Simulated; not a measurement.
# Ge8Cl8, PBE: a self-consistent calculation at fixed positions

Program: an electronic-structure code (development build), plane waves with its own PAW datasets. The cell is a known structure type with other elements put in, then strained and with its atoms displaced. It was generated, and needn't be a real material.

## Input

Lengths are in Å, energies in eV and positions fractional. Keys for the starting density, mixing and convergence are left out.

```yaml
crystal:
  lattice:
    - [5.686935, 0.005247, 8.775259]
    - [0.001747, 3.691683, 0.001082]
    - [-4.959467, 0.00022, 8.785211]
  atoms:
    - { symbol: Ge, position: [0.176845, 0.376703, 0.405101] }
    - { symbol: Ge, position: [0.812726, 0.874561, 0.097258] }
    - { symbol: Ge, position: [0.822021, 0.634209, 0.58775] }
    - { symbol: Ge, position: [0.178366, 0.141194, 0.910914] }
    - { symbol: Ge, position: [0.297397, 0.619809, 0.139525] }
    - { symbol: Ge, position: [0.716068, 0.1368, 0.35485] }
    - { symbol: Ge, position: [0.710094, 0.361855, 0.860209] }
    - { symbol: Ge, position: [0.289074, 0.866555, 0.643659] }
    - { symbol: Cl, position: [0.086969, 0.14839, 0.623291] }
    - { symbol: Cl, position: [0.911908, 0.640046, 0.877491] }
    - { symbol: Cl, position: [0.912642, 0.83718, 0.38012] }
    - { symbol: Cl, position: [0.081973, 0.342194, 0.122075] }
    - { symbol: Cl, position: [0.460512, 0.873201, 0.158788] }
    - { symbol: Cl, position: [0.533563, 0.369525, 0.339188] }
    - { symbol: Cl, position: [0.524797, 0.137872, 0.849444] }
    - { symbol: Cl, position: [0.4627, 0.646675, 0.651493] }
kpoints:
  mp_grid: { grid: [2, 5, 2], shift: [0.0, 0.5, 0.0] }
magnetization:
  spin_polarized: false
scf:
  occupations: { method: fermi_dirac }
  lower_state_search: "off"
hamiltonian:
  pseudopotentials: { kind: paw }
  xc: pbe
basis:
  ecutwfc: 420
```

## Result

- Free energy: -42988.2902 eV per cell, -2686.7681 eV per atom (its zero depends on the PAW datasets)
- Energy extrapolated to zero smearing: -42988.1422 eV per cell
- Valence electrons: 168
- k-points at the start of the run: 12
- Spin: not polarised

Electrons near each atom are the smooth valence density's integral over a sphere (radii in Å: Ge 1.40, Cl 1.28). The spheres may overlap, only waves up to 11 Å⁻¹ are summed, and the values aren't ionic charges.

| Atom | Electrons |
|---|---|
| Ge 1 | 12.85 |
| Ge 2 | 12.83 |
| Ge 3 | 13.01 |
| Ge 4 | 12.97 |
| Ge 5 | 13.02 |
| Ge 6 | 12.88 |
| Ge 7 | 12.84 |
| Ge 8 | 13.05 |
| Cl 9 | 6.36 |
| Cl 10 | 6.35 |
| Cl 11 | 6.46 |
| Cl 12 | 6.42 |
| Cl 13 | 6.38 |
| Cl 14 | 6.29 |
| Cl 15 | 6.29 |
| Cl 16 | 6.39 |

Long-wave Fourier components of the smooth valence density, as its integral over the cell times exp(-iG·r), in electrons:

| h k l | d, Å | Re | Im |
|---|---|---|---|
| 1 0 0 | 9.266 | 6.10 | 0.11 |
| 0 0 1 | 8.940 | 0.50 | -1.40 |
| 1 0 1 | 8.781 | -0.26 | 0.05 |
| 1 0 -1 | 5.319 | -2.88 | -0.62 |
| 2 0 1 | 5.218 | 0.09 | 0.02 |
| 1 0 2 | 5.043 | -1.62 | 1.27 |
| 2 0 0 | 4.633 | -41.4 | 1.90 |
| 0 0 2 | 4.470 | 1.56 | -0.12 |
| 2 0 2 | 4.390 | 34.0 | -0.50 |
| 0 1 0 | 3.692 | -1.08 | -1.20 |
| 2 0 -1 | 3.503 | -0.90 | -1.32 |
| 3 0 1 | 3.455 | -0.38 | -1.77 |
| 1 0 -2 | 3.449 | 32.1 | -1.15 |
| 1 1 0 | 3.431 | -2.44 | 0.26 |

This state isn't known to be the ground state.
